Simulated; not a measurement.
# Ga3CePd2, PBEsol: a self-consistent calculation at fixed positions

Program: an electronic-structure code (development build), plane waves with its own PAW datasets. The cell is a known structure type with other elements put in, at an estimated volume. It was generated, and needn't be a real material.

## Input

Lengths are in Å, energies in eV and positions fractional. Keys for the starting density, mixing and convergence are left out.

```yaml
crystal:
  lattice:
    - [5.440117, 0.0, 0.0]
    - [-2.720058, 4.71128, 0.0]
    - [0.0, 0.0, 4.272871]
  atoms:
    - { symbol: Ga, position: [0.5, 0.0, 0.5] }
    - { symbol: Ga, position: [0.5, 0.5, 0.5] }
    - { symbol: Ga, position: [0.0, 0.5, 0.5] }
    - { symbol: Ce, position: [0.0, 0.0, 0.0] }
    - { symbol: Pd, position: [0.3333, 0.6667, 0.0] }
    - { symbol: Pd, position: [0.6666, 0.3333, 0.0] }
kpoints:
  mp_grid: { grid: [4, 4, 4], shift: [0.0, 0.0, 0.0] }
magnetization:
  spin_polarized: false
scf:
  occupations: { method: fermi_dirac }
  lower_state_search: "off"
hamiltonian:
  pseudopotentials: { kind: paw }
  xc: pbesol
basis:
  ecutwfc: 420
```

## Result

- Free energy: -31532.0458 eV per cell, -5255.3410 eV per atom (its zero depends on the PAW datasets)
- Energy extrapolated to zero smearing: -31531.9263 eV per cell
- Valence electrons: 87
- k-points at the start of the run: 21
- Spin: not polarised

Electrons near each atom are the smooth valence density's integral over a sphere (radii in Å: Ga 1.40, Ce 1.40, Pd 1.40). The spheres may overlap, only waves up to 11 Å⁻¹ are summed, and the values aren't ionic charges.

| Atom | Electrons |
|---|---|
| Ga 1 | 12.18 |
| Ga 2 | 12.17 |
| Ga 3 | 12.17 |
| Ce 4 | 9.19 |
| Pd 5 | 17.44 |
| Pd 6 | 17.44 |

Long-wave Fourier components of the smooth valence density, as its integral over the cell times exp(-iG·r), in electrons:

| h k l | d, Å | Re | Im |
|---|---|---|---|
| 0 1 0 | 4.711 | -18.1 | 0.00 |
| 1 0 0 | 4.711 | -18.1 | 0.00 |
| 1 -1 0 | 4.711 | -18.1 | 0.00 |
| 0 0 1 | 4.273 | 4.09 | 0.00 |
| 0 1 1 | 3.165 | 2.13 | 0.00 |
| 0 1 -1 | 3.165 | 2.13 | 0.00 |
| 1 0 1 | 3.165 | 2.13 | 0.00 |
| 1 0 -1 | 3.165 | 2.13 | 0.00 |
| 1 -1 1 | 3.165 | 2.13 | 0.00 |
| 1 -1 -1 | 3.165 | 2.13 | 0.00 |
| 1 1 0 | 2.720 | 16.5 | 0.01 |
| 1 -2 0 | 2.720 | 16.5 | 0.01 |
| 2 -1 0 | 2.720 | 16.5 | 0.01 |
| 0 2 0 | 2.356 | 16.9 | 0.00 |

This state isn't known to be the ground state.
